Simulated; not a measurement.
# Sb2O4ISm, PBE: a self-consistent calculation at fixed positions

Program: an electronic-structure code (development build), plane waves with its own PAW datasets. The cell is a known structure type with other elements put in, then strained and with its atoms displaced. It was generated, and needn't be a real material.

## Input

Lengths are in Å, energies in eV and positions fractional. Keys for the starting density, mixing and convergence are left out.

```yaml
crystal:
  lattice:
    - [3.910638, 0.025335, -0.002524]
    - [0.025335, 3.894459, 0.011205]
    - [-0.00615, 0.027303, 9.427588]
  atoms:
    - { symbol: Sb, position: [0.490704, 0.531762, 0.739077] }
    - { symbol: Sb, position: [0.508921, 0.524846, 0.275157] }
    - { symbol: O, position: [0.496692, 0.069306, 0.85326] }
    - { symbol: O, position: [0.99192, 0.482581, 0.829475] }
    - { symbol: O, position: [0.452402, 0.972081, 0.14809] }
    - { symbol: O, position: [0.991363, 0.485436, 0.152173] }
    - { symbol: I, position: [0.99711, 0.989345, 0.501586] }
    - { symbol: Sm, position: [0.030252, 0.982305, 0.981592] }
kpoints:
  mp_grid: { grid: [5, 5, 2], shift: [0.5, 0.0, 0.5] }
magnetization:
  spin_polarized: false
scf:
  occupations: { method: fermi_dirac }
  lower_state_search: "off"
hamiltonian:
  pseudopotentials: { kind: paw }
  xc: pbe
basis:
  ecutwfc: 420
```

## Result

- Free energy: -30995.1531 eV per cell, -3874.3941 eV per atom (its zero depends on the PAW datasets)
- Energy extrapolated to zero smearing: -30994.7931 eV per cell
- Valence electrons: 87
- k-points at the start of the run: 25
- Spin: not polarised

Electrons near each atom are the smooth valence density's integral over a sphere (radii in Å: Sb 1.40, O 0.95, I 1.40, Sm 1.40). The spheres may overlap, only waves up to 11 Å⁻¹ are summed, and the values aren't ionic charges.

| Atom | Electrons |
|---|---|
| Sb 1 | 13.04 |
| Sb 2 | 12.87 |
| O 3 | 5.71 |
| O 4 | 5.71 |
| O 5 | 5.63 |
| O 6 | 5.60 |
| I 7 | 15.11 |
| Sm 8 | 13.76 |

Long-wave Fourier components of the smooth valence density, as its integral over the cell times exp(-iG·r), in electrons:

| h k l | d, Å | Re | Im |
|---|---|---|---|
| 0 0 1 | 9.428 | 8.69 | 2.27 |
| 0 0 2 | 4.714 | -4.98 | 3.85 |
| 1 0 0 | 3.910 | 2.17 | -2.91 |
| 0 1 0 | 3.894 | 1.82 | 3.41 |
| 1 0 -1 | 3.614 | -0.21 | -4.13 |
| 1 0 1 | 3.610 | 0.29 | -1.50 |
| 0 1 1 | 3.607 | 3.03 | -0.70 |
| 0 1 -1 | 3.592 | -0.66 | -1.95 |
| 0 0 3 | 3.143 | -13.7 | 1.08 |
| 1 0 -2 | 3.012 | 35.0 | -0.73 |
| 0 1 2 | 3.011 | 39.2 | -0.29 |
| 1 0 2 | 3.008 | 33.0 | -1.58 |
| 0 1 -2 | 2.994 | 34.4 | -1.10 |
| 1 1 0 | 2.777 | 17.4 | -4.27 |

This state isn't known to be the ground state.
